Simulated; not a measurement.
# PdSe2F8Na2, PBE: a self-consistent calculation at fixed positions

Program: an electronic-structure code (development build), plane waves with its own PAW datasets. The cell is a known structure type with other elements put in, then strained and with its atoms displaced. It was generated, and needn't be a real material.

## Input

Lengths are in Å, energies in eV and positions fractional. Keys for the starting density, mixing and convergence are left out.

```yaml
crystal:
  lattice:
    - [5.110988, -0.003224, -0.0007]
    - [2.035474, 5.870888, 0.003702]
    - [0.498413, 2.007153, 7.133978]
  atoms:
    - { symbol: Pd, position: [0.512026, 0.988162, 0.502461] }
    - { symbol: Se, position: [0.120004, 0.69098, 0.706237] }
    - { symbol: Se, position: [0.875232, 0.322703, 0.284243] }
    - { symbol: F, position: [0.261574, 0.798078, 0.502363] }
    - { symbol: F, position: [0.742436, 0.220133, 0.498057] }
    - { symbol: F, position: [0.097779, 0.864507, 0.843299] }
    - { symbol: F, position: [0.884915, 0.15012, 0.146439] }
    - { symbol: F, position: [0.27639, 0.40622, 0.805406] }
    - { symbol: F, position: [0.706313, 0.600786, 0.183629] }
    - { symbol: F, position: [0.204577, 0.301949, 0.350502] }
    - { symbol: F, position: [0.780753, 0.684259, 0.661531] }
    - { symbol: Na, position: [0.788416, 0.269612, 0.807164] }
    - { symbol: Na, position: [0.197331, 0.745828, 0.187667] }
kpoints:
  mp_grid: { grid: [4, 3, 3], shift: [0.0, 0.0, 0.0] }
magnetization:
  spin_polarized: false
scf:
  occupations: { method: fermi_dirac }
  lower_state_search: "off"
hamiltonian:
  pseudopotentials: { kind: paw }
  xc: pbe
basis:
  ecutwfc: 420
```

## Result

- Free energy: -27334.1455 eV per cell, -2102.6266 eV per atom (its zero depends on the PAW datasets)
- Energy extrapolated to zero smearing: -27334.0524 eV per cell
- Valence electrons: 124
- k-points at the start of the run: 19
- Spin: not polarised

Electrons near each atom are the smooth valence density's integral over a sphere (radii in Å: Pd 1.40, Se 1.40, F 0.96, Na 1.40). The spheres may overlap, only waves up to 11 Å⁻¹ are summed, and the values aren't ionic charges.

| Atom | Electrons |
|---|---|
| Pd 1 | 17.52 |
| Se 2 | 17.84 |
| Se 3 | 17.94 |
| F 4 | 6.88 |
| F 5 | 6.83 |
| F 6 | 6.86 |
| F 7 | 6.85 |
| F 8 | 6.84 |
| F 9 | 6.86 |
| F 10 | 6.80 |
| F 11 | 6.80 |
| Na 12 | 8.22 |
| Na 13 | 8.20 |

Long-wave Fourier components of the smooth valence density, as its integral over the cell times exp(-iG·r), in electrons:

| h k l | d, Å | Re | Im |
|---|---|---|---|
| 0 0 1 | 7.133 | -25.7 | 0.91 |
| 0 1 0 | 5.652 | -0.57 | 1.17 |
| 0 1 1 | 5.165 | -34.0 | -0.88 |
| 1 0 0 | 4.828 | 17.5 | 2.20 |
| 1 1 0 | 4.445 | 15.2 | -2.22 |
| 1 1 1 | 4.140 | -11.7 | 0.45 |
| 1 0 -1 | 4.048 | 3.75 | 0.26 |
| 1 0 1 | 3.950 | 25.8 | 0.27 |
| 0 1 -1 | 3.939 | 7.36 | -1.39 |
| 0 0 2 | 3.566 | -22.9 | -2.57 |
| 1 1 -1 | 3.488 | 43.2 | 0.16 |
| 0 1 2 | 3.471 | 56.4 | 0.48 |
| 1 -1 0 | 3.198 | -39.3 | -0.37 |
| 1 -1 -1 | 3.124 | 8.16 | -1.98 |

This state isn't known to be the ground state.
